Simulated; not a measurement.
# Pd4Sb4La4, revPBE: a self-consistent calculation at fixed positions

Program: an electronic-structure code (development build), plane waves with its own PAW datasets. The cell is a crystal's, with a point defect. It was generated, and needn't be a real material.

## Input

Lengths are in Å, energies in eV and positions fractional. Keys for the starting density, mixing and convergence are left out.

```yaml
crystal:
  lattice:
    - [7.764041, 0.153282, -0.118986]
    - [0.096815, 4.722953, -0.083378]
    - [-0.128792, -0.142887, 8.374767]
  atoms:
    - { symbol: Pd, position: [0.251196, 0.238402, 0.4101] }
    - { symbol: Sb, position: [0.22681, 0.76349, 0.912906] }
    - { symbol: Sb, position: [0.788919, 0.260918, 0.059453] }
    - { symbol: Sb, position: [0.705197, 0.75737, 0.608199] }
    - { symbol: La, position: [0.03208, 0.296354, 0.67402] }
    - { symbol: La, position: [0.488759, 0.710929, 0.217916] }
    - { symbol: La, position: [0.475788, 0.299228, 0.788057] }
    - { symbol: La, position: [0.982451, 0.826969, 0.267855] }
    - { symbol: Pd, position: [0.184647, 0.217006, 0.074308] }
    - { symbol: Pd, position: [0.286319, 0.709864, 0.606924] }
    - { symbol: Pd, position: [0.641751, 0.322419, 0.422499] }
    - { symbol: Sb, position: [0.809031, 0.724899, 0.922386] }
kpoints:
  mp_grid: { grid: [3, 4, 2], shift: [0.5, 0.5, 0.5] }
magnetization:
  spin_polarized: false
scf:
  occupations: { method: cold, width: 0.012 }
  lower_state_search: "off"
hamiltonian:
  pseudopotentials: { kind: paw }
  xc: revpbe
basis:
  ecutwfc: 420
```

## Result

- Free energy: -78910.8922 eV per cell, -6575.9077 eV per atom (its zero depends on the PAW datasets)
- Energy extrapolated to zero smearing: -78910.8922 eV per cell
- Valence electrons: 176
- k-points at the start of the run: 12
- Spin: not polarised

Electrons near each atom are the smooth valence density's integral over a sphere (radii in Å: Pd 1.40, Sb 1.40, La 1.40). The spheres may overlap, only waves up to 11 Å⁻¹ are summed, and the values aren't ionic charges.

| Atom | Electrons |
|---|---|
| Pd 1 | 17.23 |
| Sb 2 | 13.34 |
| Sb 3 | 13.37 |
| Sb 4 | 13.23 |
| La 5 | 8.26 |
| La 6 | 8.22 |
| La 7 | 8.28 |
| La 8 | 8.22 |
| Pd 9 | 17.32 |
| Pd 10 | 17.34 |
| Pd 11 | 17.27 |
| Sb 12 | 13.39 |

Long-wave Fourier components of the smooth valence density, as the integral over the cell of the density times exp(-iG·r), in electrons:

| h k l | d, Å | Re | Im |
|---|---|---|---|
| 0 0 1 | 8.368 | -2.60 | 2.15 |
| 1 0 0 | 7.757 | -1.51 | -12.9 |
| 1 0 -1 | 5.775 | 19.6 | 4.96 |
| 1 0 1 | 5.606 | 21.6 | 2.06 |
| 0 1 0 | 4.718 | -9.94 | -5.55 |
| 0 0 2 | 4.184 | 26.8 | -3.31 |
| 0 1 -1 | 4.171 | 36.2 | 7.95 |
| 1 1 0 | 4.104 | 4.56 | -8.09 |
| 0 1 1 | 4.052 | -20.2 | -3.48 |
| 1 -1 0 | 3.962 | 14.1 | -5.53 |
| 2 0 0 | 3.878 | -52.9 | -12.4 |
| 1 1 -1 | 3.752 | 2.90 | -5.82 |
| 1 0 -2 | 3.729 | 5.30 | 7.65 |
| 1 0 2 | 3.638 | 0.88 | -5.29 |

This state isn't known to be the ground state.
